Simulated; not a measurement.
# Ag2Ga2Se4, r2SCAN: a self-consistent calculation at fixed positions

Program: an electronic-structure code (development build), plane waves with its own PAW datasets. The cell is disordered. It was generated, and needn't be a real material.

## Input

Lengths are in Å, energies in eV and positions fractional. Keys for the starting density, mixing and convergence are left out.

```yaml
crystal:
  lattice:
    - [6.282737, -0.068652, -0.349449]
    - [-0.720356, 5.95346, 0.321002]
    - [0.852776, 0.269157, 5.503036]
  atoms:
    - { symbol: Ag, position: [0.714597, 0.636997, 0.827742] }
    - { symbol: Ag, position: [0.339325, 0.068621, 0.063021] }
    - { symbol: Ga, position: [0.000139, 0.559095, 0.248653] }
    - { symbol: Ga, position: [0.20752, 0.691311, 0.688626] }
    - { symbol: Se, position: [0.687917, 0.158115, 0.625827] }
    - { symbol: Se, position: [0.52282, 0.521312, 0.358897] }
    - { symbol: Se, position: [0.154621, 0.192427, 0.558399] }
    - { symbol: Se, position: [0.844207, 0.999797, 0.166432] }
kpoints:
  mp_grid: { grid: [3, 3, 3], shift: [0.5, 0.0, 0.0] }
magnetization:
  spin_polarized: false
scf:
  occupations: { method: fermi_dirac }
  lower_state_search: "off"
hamiltonian:
  pseudopotentials: { kind: paw }
  xc: r2scan
basis:
  ecutwfc: 500
```

## Result

- Free energy: -44697.7326 eV per cell, -5587.2166 eV per atom (its zero depends on the PAW datasets)
- Energy extrapolated to zero smearing: -44697.6536 eV per cell
- Valence electrons: 128
- k-points at the start of the run: 14
- Spin: not polarised

Electrons near each atom are the smooth valence density's integral over a sphere (radii in Å: Ag 1.40, Ga 1.40, Se 1.40). The spheres may overlap, only waves up to 11 Å⁻¹ are summed, and the values aren't ionic charges.

| Atom | Electrons |
|---|---|
| Ag 1 | 17.81 |
| Ag 2 | 17.75 |
| Ga 3 | 11.57 |
| Ga 4 | 11.57 |
| Se 5 | 14.68 |
| Se 6 | 14.75 |
| Se 7 | 14.74 |
| Se 8 | 14.72 |

Long-wave Fourier components of the smooth valence density, as the integral over the cell of the density times exp(-iG·r), in electrons:

| h k l | d, Å | Re | Im |
|---|---|---|---|
| 1 0 0 | 6.199 | -1.66 | 6.45 |
| 0 1 0 | 5.924 | 2.46 | -2.72 |
| 0 0 1 | 5.523 | -5.83 | -0.63 |
| 1 -1 0 | 4.625 | 11.8 | -9.19 |
| 1 0 1 | 4.369 | -4.36 | -0.26 |
| 0 1 1 | 4.250 | 10.4 | 11.2 |
| 1 1 0 | 4.007 | -3.57 | -3.18 |
| 1 0 -1 | 3.916 | 1.00 | 9.37 |
| 0 1 -1 | 3.858 | 18.6 | 15.4 |
| 1 -1 1 | 3.557 | 2.82 | -23.0 |
| 1 -1 -1 | 3.535 | -1.00 | -7.97 |
| 1 1 1 | 3.476 | -12.1 | -3.93 |
| 2 0 0 | 3.099 | -21.5 | -9.74 |
| 1 1 -1 | 3.051 | -25.4 | -6.05 |

This state isn't known to be the ground state.
